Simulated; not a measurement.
# Ir2Ge2B2, PBE +U with spin-orbit coupling: a self-consistent calculation at fixed positions

Program: an electronic-structure code (development build), plane waves with its own PAW datasets. The cell is a known structure type with other elements put in, at an estimated volume. It was generated, and needn't be a real material.

## Input

Lengths are in Å, energies in eV and positions fractional. Keys for the starting density, mixing and convergence are left out.

```yaml
crystal:
  lattice:
    - [3.090775, 0.0, 0.0]
    - [0.0, 3.090775, 0.0]
    - [0.0, 0.0, 6.86839]
  atoms:
    - { symbol: Ir, position: [0.0, 0.5, 0.618] }
    - { symbol: Ir, position: [0.5, 0.0, 0.382] }
    - { symbol: Ge, position: [0.0, 0.0, 0.0] }
    - { symbol: Ge, position: [0.5, 0.5, 0.0] }
    - { symbol: B, position: [0.0, 0.5, 0.267] }
    - { symbol: B, position: [0.5, 0.0, 0.733] }
kpoints:
  mp_grid: { grid: [6, 6, 3], shift: [0.5, 0.5, 0.0] }
magnetization:
  noncollinear: true
  spin_orbit: true
scf:
  occupations: { method: fermi_dirac, width: 0.0586 }
hamiltonian:
  pseudopotentials: { kind: paw_fr }
  xc: pbe
  hubbard:
    projectors: all-electron-ortho-atomic
    sites: [{ species: Ir, l: d, u: 7.39, j: 0.85 }]
basis:
  ecutwfc: 420
```

## Result

- Free energy: -32818.3493 eV per cell, -5469.7249 eV per atom (its zero depends on the PAW datasets)
- Energy extrapolated to zero smearing: -32818.3264 eV per cell
- Valence electrons: 68
- k-points at the start of the run: 12
- Spin: spinor wavefunctions, with every site's spin moment under 0.01 μB

Electrons near each atom are the smooth valence density's integral over a sphere (radii in Å: Ir 1.40, Ge 1.40, B 1.15). The spheres may overlap, only waves up to 11 Å⁻¹ are summed, and the values aren't ionic charges.

| Atom | Electrons |
|---|---|
| Ir 1 | 16.40 |
| Ir 2 | 16.40 |
| Ge 3 | 14.23 |
| Ge 4 | 14.23 |
| B 5 | 2.88 |
| B 6 | 2.88 |

Eigenvalues of the Hubbard occupation matrices (spin and orbital together):

- Ir 1 5d: 0.67 0.67 0.78 0.78 0.79 0.79 0.88 0.88 0.93 0.93
- Ir 2 5d: 0.67 0.67 0.78 0.78 0.79 0.79 0.88 0.88 0.93 0.93

Long-wave Fourier components of the smooth valence density, as its integral over the cell times exp(-iG·r), in electrons:

| h k l | d, Å | Re | Im |
|---|---|---|---|
| 0 0 1 | 6.868 | 2.56 | 0.00 |
| 0 0 2 | 3.434 | 19.6 | 0.00 |
| 0 1 1 | 2.818 | 0.00 | -10.4 |
| 0 1 -1 | 2.818 | 0.00 | 10.4 |
| 1 0 1 | 2.818 | 0.00 | 10.4 |
| 1 0 -1 | 2.818 | 0.00 | -10.4 |
| 0 1 2 | 2.297 | 0.00 | 14.1 |
| 0 1 -2 | 2.297 | 0.00 | -14.1 |
| 1 0 2 | 2.297 | 0.00 | -14.1 |
| 1 0 -2 | 2.297 | 0.00 | 14.1 |
| 0 0 3 | 2.289 | 25.6 | 0.00 |
| 1 1 0 | 2.186 | 1.02 | 0.00 |
| 1 -1 0 | 2.186 | 1.02 | 0.00 |
| 1 1 1 | 2.083 | 24.2 | 0.00 |

A later search on this cell and these settings reached a lower state, so the state above isn't the ground state.
